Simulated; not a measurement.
# S4GaInCdB, HSE06: a self-consistent calculation at fixed positions

Program: an electronic-structure code (development build), plane waves with its own PAW datasets. The cell is a crystal's, with a point defect. It was generated, and needn't be a real material.

## Input

Lengths are in Å, energies in eV and positions fractional. Keys for the starting density, mixing and convergence are left out.

```yaml
crystal:
  lattice:
    - [3.916623, -0.014058, 0.005564]
    - [-1.970486, 3.470662, -0.004204]
    - [0.018085, -0.005337, 13.009245]
  atoms:
    - { symbol: S, position: [0.014173, 0.959579, 0.339457] }
    - { symbol: S, position: [0.276446, 0.629692, 0.094158] }
    - { symbol: Ga, position: [0.267456, 0.685167, 0.302844] }
    - { symbol: In, position: [0.330094, 0.619987, 0.793445] }
    - { symbol: Cd, position: [0.974865, 0.975674, 0.527397] }
    - { symbol: S, position: [0.67209, 0.337182, 0.933487] }
    - { symbol: S, position: [0.37115, 0.731369, 0.60659] }
    - { symbol: B, position: [0.550049, 0.270507, 0.121015] }
kpoints:
  mp_grid: { grid: [3, 3, 1], shift: [0, 0, 0] }
magnetization:
  spin_polarized: false
scf:
  occupations: { method: fermi_dirac }
hamiltonian:
  pseudopotentials: { kind: paw }
  xc: hse06
basis:
  ecutwfc: 420
```

## Result

The hybrid ran on the mesh above. Its free energy and density were then corrected to a 5×5×2 mesh, by adding the change that a PBE run showed between the two meshes.

- Free energy: -21405.3644 eV per cell, -2675.6706 eV per atom (its zero depends on the PAW datasets)
- Valence electrons: 73
- k-points at the start of the run: 5
- Spin: not polarised

Electrons near each atom are the smooth valence density's integral over a sphere (radii in Å: S 1.32, Ga 1.40, In 1.40, Cd 1.40, B 1.15). The spheres may overlap, only waves up to 11 Å⁻¹ are summed, and the values aren't ionic charges.

| Atom | Electrons |
|---|---|
| S 1 | 5.78 |
| S 2 | 5.11 |
| Ga 3 | 12.42 |
| In 4 | 11.28 |
| Cd 5 | 18.90 |
| S 6 | 5.10 |
| S 7 | 5.52 |
| B 8 | 2.18 |

Long-wave Fourier components of the smooth valence density, as its integral over the cell times exp(-iG·r), in electrons:

| h k l | d, Å | Re | Im |
|---|---|---|---|
| 0 0 1 | 13.009 | -15.3 | -0.69 |
| 0 0 2 | 6.505 | 2.58 | 3.31 |
| 0 0 3 | 4.336 | -7.32 | 9.15 |
| 0 1 0 | 3.464 | 3.25 | 19.1 |
| 1 -1 0 | 3.420 | 1.30 | 12.6 |
| 1 0 0 | 3.399 | 6.81 | -16.9 |
| 0 1 -1 | 3.348 | -21.5 | -6.10 |
| 0 1 1 | 3.346 | -16.4 | -9.89 |
| 1 -1 1 | 3.310 | -19.1 | 2.99 |
| 1 -1 -1 | 3.305 | -10.8 | -7.35 |
| 1 0 1 | 3.290 | -20.8 | -2.41 |
| 1 0 -1 | 3.287 | -13.4 | 4.83 |
| 0 0 4 | 3.252 | 8.38 | -27.9 |
| 0 1 -2 | 3.058 | 20.5 | -3.39 |

This state isn't known to be the ground state.
